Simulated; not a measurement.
# Gd3Pd7Ge4, BLYP +U: a self-consistent calculation at fixed positions

Program: an electronic-structure code (development build), plane waves with its own PAW datasets. The cell is a known structure type with other elements put in, at an estimated volume. It was generated, and needn't be a real material.

## Input

Lengths are in Å, energies in eV and positions fractional. Keys for the starting density, mixing and convergence are left out.

```yaml
crystal:
  lattice:
    - [0.0, 4.041087, 0.0]
    - [7.754765, -2.020544, 0.0]
    - [-2.198517, 2.020544, -7.686949]
  atoms:
    - { symbol: Gd, position: [0.68046, 0.67724, 0.31632] }
    - { symbol: Gd, position: [0.31954, 0.32276, 0.68368] }
    - { symbol: Gd, position: [0.0, 0.0, 0.0] }
    - { symbol: Pd, position: [0.50957, 0.28296, 0.26382] }
    - { symbol: Pd, position: [0.49043, 0.71704, 0.73618] }
    - { symbol: Pd, position: [0.30562, 0.9714, 0.36016] }
    - { symbol: Pd, position: [0.69438, 0.0286, 0.63984] }
    - { symbol: Pd, position: [0.1664, 0.42037, 0.08757] }
    - { symbol: Pd, position: [0.8336, 0.57963, 0.91243] }
    - { symbol: Pd, position: [0.0, 0.5, 0.5] }
    - { symbol: Ge, position: [0.34016, 0.74452, 0.0642] }
    - { symbol: Ge, position: [0.65984, 0.25548, 0.9358] }
    - { symbol: Ge, position: [0.10537, 0.81874, 0.608] }
    - { symbol: Ge, position: [0.89463, 0.18126, 0.392] }
kpoints:
  mp_grid: { grid: [5, 3, 3], shift: [0.5, 0.0, 0.5] }
magnetization:
  spin_polarized: false
scf:
  occupations: { method: fermi_dirac }
hamiltonian:
  pseudopotentials: { kind: paw }
  xc: blyp
  hubbard:
    projectors: all-electron-ortho-atomic
    sites: [{ species: Gd, l: f, u_eff: 5.11 }]
basis:
  ecutwfc: 420
```

## Result

- Free energy: -94179.8202 eV per cell, -6727.1300 eV per atom (its zero depends on the PAW datasets)
- Energy extrapolated to zero smearing: -94179.6723 eV per cell
- Valence electrons: 236
- k-points at the start of the run: 23
- Spin: not polarised

Electrons near each atom are the smooth valence density's integral over a sphere (radii in Å: Gd 1.40, Pd 1.40, Ge 1.40). The spheres may overlap, only waves up to 11 Å⁻¹ are summed, and the values aren't ionic charges.

| Atom | Electrons |
|---|---|
| Gd 1 | 16.09 |
| Gd 2 | 16.09 |
| Gd 3 | 16.02 |
| Pd 4 | 17.52 |
| Pd 5 | 17.52 |
| Pd 6 | 17.57 |
| Pd 7 | 17.57 |
| Pd 8 | 17.53 |
| Pd 9 | 17.53 |
| Pd 10 | 17.52 |
| Ge 11 | 13.31 |
| Ge 12 | 13.31 |
| Ge 13 | 13.40 |
| Ge 14 | 13.40 |

Eigenvalues of the Hubbard occupation matrices (for one spin):

- Gd 1 4f: 0.00 0.00 0.00 0.96 0.97 0.98 0.98
- Gd 2 4f: 0.00 0.00 0.00 0.96 0.97 0.98 0.98
- Gd 3 4f: 0.00 0.00 0.00 0.96 0.96 0.98 0.99

Long-wave Fourier components of the smooth valence density, as its integral over the cell times exp(-iG·r), in electrons:

| h k l | d, Å | Re | Im |
|---|---|---|---|
| 0 0 1 | 7.687 | -5.68 | 0.00 |
| 0 1 0 | 7.456 | -8.12 | 0.00 |
| 0 1 -1 | 6.285 | -1.52 | 0.00 |
| 0 1 1 | 4.740 | -28.5 | 0.00 |
| 0 1 -2 | 3.878 | -8.91 | 0.00 |
| 1 0 0 | 3.847 | -1.85 | 0.00 |
| 1 -1 1 | 3.847 | -1.85 | 0.00 |
| 0 0 2 | 3.844 | 9.47 | 0.00 |
| 0 2 -1 | 3.788 | -6.40 | 0.00 |
| 0 2 0 | 3.728 | -9.87 | 0.00 |
| 1 0 1 | 3.717 | -9.26 | 0.00 |
| 1 -1 0 | 3.717 | -9.26 | 0.00 |
| 1 0 -1 | 3.217 | 6.27 | 0.00 |
| 1 -1 2 | 3.217 | 6.27 | 0.00 |

This state isn't known to be the ground state.
